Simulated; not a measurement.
# Fe2, PBE: a self-consistent calculation at fixed positions

Program: an electronic-structure code (development build), plane waves with its own PAW datasets. The cell is a known structure type with other elements put in, at an estimated volume. It was generated, and needn't be a real material.

## Input

Lengths are in Å, energies in eV and positions fractional. Keys for the starting density, mixing and convergence are left out.

```yaml
crystal:
  lattice:
    - [2.4759837, 0.05705131, -0.01016603]
    - [-1.16944007, 2.10608907, -0.06805216]
    - [0.20149825, 0.12137172, 4.07411833]
  atoms:
    - { symbol: Fe, position: [0.381181791, 0.724128779, 0.238447973], spin: 3.24, spin_axis: [0.0, 0.0, 1.0] }
    - { symbol: Fe, position: [0.71308423, 0.345389721, 0.728643255], spin: 3.24, spin_axis: [0.95145, 0.0, -0.30782] }
kpoints:
  mp_grid: { grid: [8, 8, 5], shift: [0.5, 0.5, 0.5] }
magnetization:
  noncollinear: true
  spin_orbit: false
scf:
  occupations: { method: methfessel_paxton, width: 0.0615 }
hamiltonian:
  pseudopotentials: { kind: paw }
  xc: pbe
basis:
  ecutwfc: 420
```

## Result

The moments were held by a constraint that the input above leaves out: spin_locking {"lock_directions": true}.

- Free energy: -8960.6558 eV per cell, -4480.3279 eV per atom (its zero depends on the PAW datasets)
- Energy extrapolated to zero smearing: -8960.6558 eV per cell
- Valence electrons: 32
- k-points at the start of the run: 160
- Spin: spinor wavefunctions
- Total spin moment of the cell: about (0.9, 0.0, 0.7) μB

Electrons near each atom are the smooth valence density's integral over a sphere (radii in Å: Fe 1.40). The spheres may overlap, only waves up to 11 Å⁻¹ are summed, and the values aren't ionic charges. The spin moments are the program's own, under a smooth weight round each atom that overlaps its neighbours', so an atom can show some of a neighbour's spin and they needn't add up to the total.

| Atom | Electrons | Spin moment (x, y, z), μB |
|---|---|---|
| Fe 1 | 16.24 | 0.01, 0.00, 0.98 |
| Fe 2 | 16.24 | 0.94, 0.00, -0.29 |

Long-wave Fourier components of the smooth valence density, as its integral over the cell times exp(-iG·r), in electrons:

| h k l | d, Å | Re | Im |
|---|---|---|---|
| 0 0 1 | 4.077 | -0.81 | -0.08 |
| 1 0 0 | 2.191 | -8.76 | 2.67 |
| 0 1 0 | 2.134 | -6.43 | 1.43 |
| 1 -1 0 | 2.088 | -10.6 | 0.83 |
| 0 0 2 | 2.038 | -16.6 | -3.48 |
| 1 0 1 | 1.962 | -13.6 | 2.66 |
| 1 0 -1 | 1.900 | 12.8 | -5.41 |
| 0 1 -1 | 1.895 | -13.7 | 4.56 |
| 1 -1 1 | 1.891 | 12.7 | 0.33 |
| 0 1 1 | 1.886 | 14.6 | -1.69 |
| 1 -1 -1 | 1.828 | -11.5 | 2.10 |
| 1 0 2 | 1.522 | 6.68 | -0.60 |
| 1 -1 2 | 1.490 | 6.54 | 0.85 |
| 0 1 -2 | 1.478 | 4.52 | -2.05 |
